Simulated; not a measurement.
# Li4Ge2Zr, a composed functional: a self-consistent calculation at fixed positions

Program: an electronic-structure code (development build), plane waves with its own PAW datasets. The cell is a known structure type with other elements put in, at an estimated volume, with no exact symmetry. It was generated, and needn't be a real material.

## Input

Lengths are in Å, energies in eV and positions fractional. Keys for the starting density, mixing and convergence are left out.

```yaml
crystal:
  lattice:
    - [4.60432338, 0.04893145, -0.05336719]
    - [-2.25978555, 3.94835836, -0.0464666]
    - [-2.35654496, 1.19137668, 6.02724078]
  atoms:
    - { symbol: Li, position: [0.803241, 0.215262, 0.363197] }
    - { symbol: Li, position: [0.218438, 0.784744, 0.661223] }
    - { symbol: Li, position: [0.951078, 0.06869, 0.791357] }
    - { symbol: Li, position: [0.083252, 0.939164, 0.229684] }
    - { symbol: Ge, position: [0.640449, 0.393318, 0.89389] }
    - { symbol: Ge, position: [0.378225, 0.658455, 0.082492] }
    - { symbol: Zr, position: [0.510458, 0.482943, 0.509488] }
kpoints:
  mp_grid: { grid: [5, 5, 3], shift: [0.5, 0.0, 0.0] }
magnetization:
  spin_polarized: false
scf:
  occupations: { method: fermi_dirac }
  lower_state_search: "off"
hamiltonian:
  pseudopotentials: { kind: paw }
  xc: { exchange: { slater: 0.37, rpw86: 0.63 }, correlation: pbe }
basis:
  ecutwfc: 420
```

## Result

- Free energy: -13510.0387 eV per cell, -1930.0055 eV per atom (its zero depends on the PAW datasets)
- Energy extrapolated to zero smearing: -13509.9665 eV per cell
- Valence electrons: 52
- k-points at the start of the run: 38
- Spin: not polarised

Electrons near each atom are the smooth valence density's integral over a sphere (radii in Å: Li 1.40, Ge 1.40, Zr 1.40). The spheres may overlap, only waves up to 11 Å⁻¹ are summed, and the values aren't ionic charges.

| Atom | Electrons |
|---|---|
| Li 1 | 2.93 |
| Li 2 | 3.03 |
| Li 3 | 2.87 |
| Li 4 | 2.79 |
| Ge 5 | 13.08 |
| Ge 6 | 12.90 |
| Zr 7 | 10.28 |

Long-wave Fourier components of the smooth valence density, as its integral over the cell times exp(-iG·r), in electrons:

| h k l | d, Å | Re | Im |
|---|---|---|---|
| 0 0 1 | 6.021 | 8.78 | 2.33 |
| 0 1 0 | 3.907 | -17.4 | 1.52 |
| 1 0 0 | 3.891 | -17.5 | 0.87 |
| 1 -1 -1 | 3.857 | -17.1 | 0.38 |
| 1 0 -1 | 3.724 | 2.48 | 0.27 |
| 1 -1 0 | 3.615 | 4.35 | -1.39 |
| 0 1 1 | 3.587 | 2.53 | 0.66 |
| 0 1 -1 | 3.036 | -10.9 | 5.60 |
| 0 0 2 | 3.010 | 8.25 | 1.00 |
| 1 -1 -2 | 2.974 | -11.4 | 0.69 |
| 1 0 1 | 2.947 | -11.5 | -1.21 |
| 1 0 -2 | 2.738 | 2.89 | -1.71 |
| 1 -1 1 | 2.663 | 4.70 | 2.57 |
| 0 1 2 | 2.625 | 3.30 | -0.08 |

This state isn't known to be the ground state.
